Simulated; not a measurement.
# Au6Tm6Sn6, PBE: a self-consistent calculation at fixed positions

Program: an electronic-structure code (development build), plane waves with its own PAW datasets. The cell is a slab in vacuum. It was generated, and needn't be a real material.

## Input

Lengths are in Å, energies in eV and positions fractional. Keys for the starting density, mixing and convergence are left out.

```yaml
crystal:
  lattice:
    - [4.649619, 0.0, 0.0]
    - [0.162632, -4.755519, 0.0]
    - [0.0, 0.0, 28.690967]
  atoms:
    - { symbol: Au, position: [0.117802, 0.375893, 0.029462] }
    - { symbol: Au, position: [0.660693, 0.858031, 0.147704] }
    - { symbol: Au, position: [0.201455, 0.359862, 0.26933] }
    - { symbol: Au, position: [0.724643, 0.838032, 0.389348] }
    - { symbol: Au, position: [0.249705, 0.330579, 0.506836] }
    - { symbol: Au, position: [0.796533, 0.814928, 0.629272] }
    - { symbol: Tm, position: [0.152642, 0.870897, 0.089271] }
    - { symbol: Tm, position: [0.690401, 0.358564, 0.208729] }
    - { symbol: Tm, position: [0.219228, 0.845438, 0.329566] }
    - { symbol: Tm, position: [0.7473, 0.342811, 0.448929] }
    - { symbol: Tm, position: [0.2866, 0.824952, 0.569876] }
    - { symbol: Tm, position: [0.817794, 0.323019, 0.688554] }
    - { symbol: Sn, position: [0.653104, 0.358117, 0.088913] }
    - { symbol: Sn, position: [0.175737, 0.853666, 0.208799] }
    - { symbol: Sn, position: [0.719004, 0.352973, 0.327406] }
    - { symbol: Sn, position: [0.235977, 0.836805, 0.448999] }
    - { symbol: Sn, position: [0.780878, 0.318259, 0.569996] }
    - { symbol: Sn, position: [0.311464, 0.81811, 0.68825] }
kpoints:
  mp_grid: { grid: [4, 4, 1], shift: [0.0, 0.5, 0.0] }
magnetization:
  spin_polarized: false
scf:
  occupations: { method: fermi_dirac }
  lower_state_search: "off"
hamiltonian:
  pseudopotentials: { kind: paw }
  xc: pbe
basis:
  ecutwfc: 420
```

## Result

- Free energy: -192520.0024 eV per cell, -10695.5557 eV per atom (its zero depends on the PAW datasets)
- Energy extrapolated to zero smearing: -192518.7299 eV per cell
- Valence electrons: 336
- k-points at the start of the run: 8
- Spin: not polarised

Electrons near each atom are the smooth valence density's integral over a sphere (radii in Å: Au 1.40, Tm 1.40, Sn 1.40). The spheres may overlap, only waves up to 11 Å⁻¹ are summed, and the values aren't ionic charges.

| Atom | Electrons |
|---|---|
| Au 1 | 17.79 |
| Au 2 | 17.97 |
| Au 3 | 17.97 |
| Au 4 | 17.96 |
| Au 5 | 17.96 |
| Au 6 | 17.98 |
| Tm 7 | 20.90 |
| Tm 8 | 20.90 |
| Tm 9 | 20.90 |
| Tm 10 | 20.91 |
| Tm 11 | 20.89 |
| Tm 12 | 20.82 |
| Sn 13 | 12.24 |
| Sn 14 | 12.26 |
| Sn 15 | 12.27 |
| Sn 16 | 12.28 |
| Sn 17 | 12.25 |
| Sn 18 | 12.23 |

Long-wave Fourier components of the smooth valence density, as its integral over the cell times exp(-iG·r), in electrons:

| h k l | d, Å | Re | Im |
|---|---|---|---|
| 0 0 1 | 28.691 | -77.7 | -84.3 |
| 0 0 2 | 14.345 | 5.60 | -73.6 |
| 0 0 3 | 9.564 | 19.4 | -16.2 |
| 0 0 4 | 7.173 | -15.9 | -0.79 |
| 0 0 5 | 5.738 | -20.5 | -26.2 |
| 0 0 6 | 4.782 | 0.13 | -22.2 |
| 0 1 0 | 4.755 | -3.94 | 2.76 |
| 0 1 1 | 4.691 | -3.51 | -5.49 |
| 0 1 -1 | 4.691 | -1.61 | -7.24 |
| 1 0 0 | 4.647 | 16.0 | 3.35 |
| 1 0 1 | 4.587 | -2.64 | -4.82 |
| 1 0 -1 | 4.587 | 16.9 | -14.9 |
| 0 1 2 | 4.514 | 7.71 | -13.1 |
| 0 1 -2 | 4.514 | -13.4 | 2.50 |

This state isn't known to be the ground state.
